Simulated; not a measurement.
# Al2C2Mg, PBE: a self-consistent calculation at fixed positions

Program: an electronic-structure code (development build), plane waves with its own PAW datasets. The cell matches entry 4030910 of the Crystallography Open Database, at 0.998 times its volume per atom.

## Input

Lengths are in Å, energies in eV and positions fractional. Keys for the starting density, mixing and convergence are left out.

```yaml
crystal:
  lattice:
    - [3.375212, 0.0, 0.0]
    - [-1.687606, 2.923022, 0.0]
    - [0.0, 0.0, 5.813921]
  atoms:
    - { symbol: Al, position: [0.33333, 0.66667, 0.3773] }
    - { symbol: Al, position: [0.66667, 0.33333, 0.6227] }
    - { symbol: C, position: [0.33333, 0.66667, 0.7346] }
    - { symbol: C, position: [0.66667, 0.33333, 0.2654] }
    - { symbol: Mg, position: [0.0, 0.0, 0.0] }
kpoints:
  mp_grid: { grid: [6, 6, 3], shift: [0.0, 0.0, 0.5] }
magnetization:
  spin_polarized: false
scf:
  occupations: { method: fermi_dirac }
  lower_state_search: "off"
hamiltonian:
  pseudopotentials: { kind: paw }
  xc: pbe
basis:
  ecutwfc: 420
```

## Result

- Free energy: -3500.5019 eV per cell, -700.1004 eV per atom (its zero depends on the PAW datasets)
- Energy extrapolated to zero smearing: -3500.5018 eV per cell
- Valence electrons: 24
- k-points at the start of the run: 17
- Spin: not polarised

Electrons near each atom are the smooth valence density's integral over a sphere (radii in Å: Al 1.40, C 1.06, Mg 1.40). The spheres may overlap, only waves up to 11 Å⁻¹ are summed, and the values aren't ionic charges.

| Atom | Electrons |
|---|---|
| Al 1 | 3.09 |
| Al 2 | 3.09 |
| C 3 | 3.92 |
| C 4 | 3.92 |
| Mg 5 | 9.04 |

Long-wave Fourier components of the smooth valence density, as its integral over the cell times exp(-iG·r), in electrons:

| h k l | d, Å | Re | Im |
|---|---|---|---|
| 0 0 1 | 5.814 | 5.36 | 0.00 |
| 0 1 0 | 2.923 | 4.08 | 0.00 |
| 1 0 0 | 2.923 | 4.08 | 0.00 |
| 1 -1 0 | 2.923 | 4.08 | 0.00 |
| 0 0 2 | 2.907 | 2.26 | 0.00 |
| 0 1 1 | 2.611 | 3.73 | 0.00 |
| 0 1 -1 | 2.611 | 10.4 | 0.00 |
| 1 0 1 | 2.611 | 10.4 | 0.00 |
| 1 0 -1 | 2.611 | 3.73 | 0.00 |
| 1 -1 1 | 2.611 | 3.73 | 0.00 |
| 1 -1 -1 | 2.611 | 10.4 | 0.00 |
| 0 1 2 | 2.061 | 7.67 | 0.00 |
| 0 1 -2 | 2.061 | 6.48 | 0.00 |
| 1 0 2 | 2.061 | 6.48 | 0.00 |

This state isn't known to be the ground state.
